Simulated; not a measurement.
# Pr4, r2SCAN: a self-consistent calculation at fixed positions

Program: an electronic-structure code (development build), plane waves with its own PAW datasets. The cell is disordered. It was generated, and needn't be a real material.

## Input

Lengths are in Å, energies in eV and positions fractional. Keys for the starting density, mixing and convergence are left out.

```yaml
crystal:
  lattice:
    - [6.125766, -0.58945, -1.327821]
    - [0.389549, 7.270286, 0.209355]
    - [1.930118, -0.562317, 6.213963]
  atoms:
    - { symbol: Pr, position: [0.215553, 0.003578, 0.484098] }
    - { symbol: Pr, position: [0.435973, 0.505753, 0.340709] }
    - { symbol: Pr, position: [0.952971, 0.741934, 0.996028] }
    - { symbol: Pr, position: [0.698483, 0.231571, 0.813633] }
kpoints:
  mp_grid: { grid: [3, 3, 3], shift: [0.0, 0.0, 0.5] }
magnetization:
  spin_polarized: false
scf:
  occupations: { method: fermi_dirac, width: 0.0338 }
  lower_state_search: standard
hamiltonian:
  pseudopotentials: { kind: paw }
  xc: r2scan
basis:
  ecutwfc: 500
```

## Result

- Free energy: -27781.0475 eV per cell, -6945.2619 eV per atom (its zero depends on the PAW datasets)
- Energy extrapolated to zero smearing: -27780.8609 eV per cell
- Valence electrons: 52
- k-points at the start of the run: 14
- Spin: not polarised

Electrons near each atom are the smooth valence density's integral over a sphere (radii in Å: Pr 1.40). The spheres may overlap, only waves up to 11 Å⁻¹ are summed, and the values aren't ionic charges.

| Atom | Electrons |
|---|---|
| Pr 1 | 10.30 |
| Pr 2 | 10.28 |
| Pr 3 | 10.28 |
| Pr 4 | 10.28 |

Long-wave Fourier components of the smooth valence density, as its integral over the cell times exp(-iG·r), in electrons:

| h k l | d, Å | Re | Im |
|---|---|---|---|
| 0 1 0 | 7.270 | 0.72 | 0.21 |
| 0 0 1 | 6.497 | -1.55 | 0.03 |
| 1 0 0 | 6.261 | -0.69 | -1.35 |
| 0 1 -1 | 4.940 | -12.4 | -2.11 |
| 1 -1 0 | 4.850 | 3.62 | -15.3 |
| 0 1 1 | 4.754 | 3.96 | 12.8 |
| 1 0 1 | 4.734 | -1.65 | 20.3 |
| 1 1 0 | 4.645 | 14.5 | 6.34 |
| 1 0 -1 | 4.312 | 19.6 | 11.0 |
| 1 -1 1 | 4.083 | -2.97 | -15.2 |
| 1 1 1 | 3.861 | -6.55 | 13.7 |
| 1 -1 -1 | 3.716 | -9.31 | 9.44 |
| 1 1 -1 | 3.701 | -3.15 | 12.9 |
| 0 2 0 | 3.635 | -0.02 | -3.07 |

This state isn't known to be the ground state.
